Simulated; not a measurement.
# Ni3Pb2S2, PBE with spin-orbit coupling: a self-consistent calculation at fixed positions

Program: an electronic-structure code (development build), plane waves with its own PAW datasets. The cell is a crystal's, with a point defect. It was generated, and needn't be a real material.

## Input

Lengths are in Å, energies in eV and positions fractional. Keys for the starting density, mixing and convergence are left out.

```yaml
crystal:
  lattice:
    - [2.739298, -1.475347, -4.480703]
    - [-0.034468, 3.278882, -4.617838]
    - [2.903704, 1.530468, 4.561893]
  atoms:
    - { symbol: Ni, position: [0.012425, 0.007846, 0.010863] }
    - { symbol: Pb, position: [0.50376, 0.488568, 0.489534] }
    - { symbol: Ni, position: [0.519155, 0.983292, 0.499914] }
    - { symbol: Pb, position: [0.994468, 0.509758, 0.499265] }
    - { symbol: Ni, position: [0.991876, 0.017535, 0.515892] }
    - { symbol: S, position: [0.281262, 0.289184, 0.856769] }
    - { symbol: S, position: [0.730432, 0.712038, 0.152295] }
kpoints:
  mp_grid: { grid: [4, 4, 4], shift: [0.0, 0.0, 0.0] }
magnetization:
  noncollinear: true
  spin_orbit: true
scf:
  occupations: { method: fermi_dirac }
hamiltonian:
  pseudopotentials: { kind: paw_fr }
  xc: pbe
total_charge: -1
basis:
  ecutwfc: 420
```

## Result

- Free energy: -43197.3038 eV per cell, -6171.0434 eV per atom (its zero depends on the PAW datasets)
- Energy extrapolated to zero smearing: -43197.2169 eV per cell
- Valence electrons: 95
- k-points at the start of the run: 36
- Spin: spinor wavefunctions, with every site's spin moment under 0.01 μB

Electrons near each atom are the smooth valence density's integral over a sphere (radii in Å: Ni 1.38, Pb 1.40, S 1.32). The spheres may overlap, only waves up to 11 Å⁻¹ are summed, and the values aren't ionic charges.

| Atom | Electrons |
|---|---|
| Ni 1 | 17.26 |
| Pb 2 | 12.30 |
| Ni 3 | 17.90 |
| Pb 4 | 12.68 |
| Ni 5 | 17.85 |
| S 6 | 5.53 |
| S 7 | 5.64 |

Long-wave Fourier components of the smooth valence density, as its integral over the cell times exp(-iG·r), in electrons:

| h k l | d, Å | Re | Im |
|---|---|---|---|
| 0 0 1 | 4.620 | -31.5 | -0.38 |
| 0 1 0 | 4.568 | 24.6 | -0.96 |
| 1 1 -1 | 4.549 | 13.8 | -1.95 |
| 1 0 0 | 4.476 | 14.5 | 2.12 |
| 0 1 -1 | 4.021 | -3.03 | -1.88 |
| 1 1 0 | 3.972 | 8.22 | -1.61 |
| 1 0 -1 | 3.841 | 8.71 | -5.29 |
| 1 2 -1 | 2.832 | 17.8 | 1.62 |
| 1 0 1 | 2.820 | 16.2 | -3.07 |
| 1 1 -2 | 2.807 | 16.0 | 1.91 |
| 0 1 1 | 2.799 | 3.85 | 0.27 |
| 1 -1 0 | 2.749 | 17.5 | 3.24 |
| 2 1 -1 | 2.726 | 4.86 | -1.66 |
| 0 1 -2 | 2.429 | 21.7 | 3.99 |

This state isn't known to be the ground state.
